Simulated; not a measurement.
# Hf4C4, a composed functional: a self-consistent calculation at fixed positions

Program: an electronic-structure code (development build), plane waves with its own PAW datasets. The cell is a known structure type with other elements put in, at an estimated volume, with no exact symmetry. It was generated, and needn't be a real material.

## Input

Lengths are in Å, energies in eV and positions fractional. Keys for the starting density, mixing and convergence are left out.

```yaml
crystal:
  lattice:
    - [-2.1993671, -0.06257842, 2.19525125]
    - [2.16705018, -4.53928471, 2.28809017]
    - [2.22628853, 4.47336623, 2.09701585]
  atoms:
    - { symbol: Hf, position: [0.003602, 0.010174, 0.022084] }
    - { symbol: Hf, position: [0.980159, 0.479378, 0.479338] }
    - { symbol: Hf, position: [0.548453, 0.000601, 0.493938] }
    - { symbol: Hf, position: [0.503732, 0.506008, 0.991485] }
    - { symbol: C, position: [0.00271, 0.252166, 0.756759] }
    - { symbol: C, position: [0.997648, 0.754299, 0.269324] }
    - { symbol: C, position: [0.4678, 0.239253, 0.23028] }
    - { symbol: C, position: [0.476778, 0.74528, 0.744243] }
kpoints:
  mp_grid: { grid: [6, 4, 4], shift: [0.5, 0.5, 0.0] }
magnetization:
  spin_polarized: false
scf:
  occupations: { method: fermi_dirac }
  lower_state_search: "off"
hamiltonian:
  pseudopotentials: { kind: paw }
  xc: { exchange: { pbe: 0.81, b88: 0.19 }, correlation: pbesol }
basis:
  ecutwfc: 420
```

## Result

- Free energy: -63980.6153 eV per cell, -7997.5769 eV per atom (its zero depends on the PAW datasets)
- Energy extrapolated to zero smearing: -63980.5978 eV per cell
- Valence electrons: 120
- k-points at the start of the run: 48
- Spin: not polarised

Electrons near each atom are the smooth valence density's integral over a sphere (radii in Å: Hf 1.40, C 1.06). The spheres may overlap, only waves up to 11 Å⁻¹ are summed, and the values aren't ionic charges.

| Atom | Electrons |
|---|---|
| Hf 1 | 24.86 |
| Hf 2 | 24.74 |
| Hf 3 | 24.82 |
| Hf 4 | 24.72 |
| C 5 | 4.12 |
| C 6 | 4.19 |
| C 7 | 4.31 |
| C 8 | 4.01 |

Long-wave Fourier components of the smooth valence density, as its integral over the cell times exp(-iG·r), in electrons:

| h k l | d, Å | Re | Im |
|---|---|---|---|
| 0 1 0 | 5.161 | 0.35 | -3.55 |
| 0 0 1 | 5.061 | -0.01 | -5.55 |
| 0 1 -1 | 4.503 | 0.06 | 3.85 |
| 1 0 0 | 3.106 | 0.77 | 6.72 |
| 0 1 1 | 3.103 | -0.92 | -1.12 |
| 0 2 -1 | 2.725 | 0.11 | -3.34 |
| 1 1 0 | 2.686 | 0.92 | -1.54 |
| 0 1 -2 | 2.680 | 0.55 | 6.62 |
| 1 0 -1 | 2.676 | -1.30 | -2.29 |
| 1 -1 0 | 2.637 | 0.86 | 5.65 |
| 1 0 1 | 2.619 | -0.65 | -11.2 |
| 1 1 -1 | 2.606 | 53.5 | -5.26 |
| 0 2 0 | 2.581 | 53.6 | 0.48 |
| 0 0 2 | 2.530 | 52.4 | 2.57 |

This state isn't known to be the ground state.
